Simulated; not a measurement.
# YRu2Si2, r2SCAN: a self-consistent calculation at fixed positions

Program: an electronic-structure code (development build), plane waves with its own PAW datasets. The cell is strained, with displaced atoms. It was generated, and needn't be a real material.

## Input

Lengths are in Å, energies in eV and positions fractional. Keys for the starting density, mixing and convergence are left out.

```yaml
crystal:
  lattice:
    - [0.0159, 4.219903, -0.03338]
    - [4.120607, 0.0159, 0.066165]
    - [1.992331, 2.156204, -4.759388]
  atoms:
    - { symbol: "Y", position: [0.080324, 0.044385, 0.954052] }
    - { symbol: Ru, position: [0.767558, 0.282662, 0.49537] }
    - { symbol: Ru, position: [0.194363, 0.819478, 0.489473] }
    - { symbol: Si, position: [0.358627, 0.40193, 0.245441] }
    - { symbol: Si, position: [0.676026, 0.587025, 0.746128] }
kpoints:
  mp_grid: { grid: [5, 5, 4], shift: [0.5, 0.0, 0.0] }
magnetization:
  spin_polarized: false
scf:
  occupations: { method: methfessel_paxton, width: 0.2368 }
  lower_state_search: "off"
hamiltonian:
  pseudopotentials: { kind: paw }
  xc: r2scan
basis:
  ecutwfc: 500
```

## Result

- Free energy: -16921.7686 eV per cell, -3384.3537 eV per atom (its zero depends on the PAW datasets)
- Energy extrapolated to zero smearing: -16921.7675 eV per cell
- Valence electrons: 51
- k-points at the start of the run: 51
- Spin: not polarised

Electrons near each atom are the smooth valence density's integral over a sphere (radii in Å: Y 1.40, Ru 1.40, Si 1.40). The spheres may overlap, only waves up to 11 Å⁻¹ are summed, and the values aren't ionic charges.

| Atom | Electrons |
|---|---|
| Y 1 | 8.87 |
| Ru 2 | 15.63 |
| Ru 3 | 15.67 |
| Si 4 | 4.04 |
| Si 5 | 4.51 |

Long-wave Fourier components of the smooth valence density, as its integral over the cell times exp(-iG·r), in electrons:

| h k l | d, Å | Re | Im |
|---|---|---|---|
| 0 0 1 | 4.774 | -18.5 | 1.03 |
| 1 0 1 | 3.882 | -2.38 | -2.18 |
| 1 0 0 | 3.837 | 9.16 | -2.39 |
| 0 1 0 | 3.827 | 5.84 | -2.78 |
| 0 1 1 | 3.739 | 2.45 | 0.54 |
| 1 1 1 | 2.959 | -12.2 | 0.41 |
| 1 -1 0 | 2.936 | -9.33 | -9.19 |
| 1 0 2 | 2.561 | 9.20 | 1.20 |
| 0 1 -1 | 2.558 | 2.21 | -1.47 |
| 1 -1 1 | 2.539 | 18.1 | 7.35 |
| 1 1 0 | 2.529 | 18.6 | -6.15 |
| 1 0 -1 | 2.521 | 0.48 | -3.39 |
| 1 1 2 | 2.502 | 19.7 | -2.56 |
| 0 1 2 | 2.480 | 5.95 | 1.03 |

This state isn't known to be the ground state.
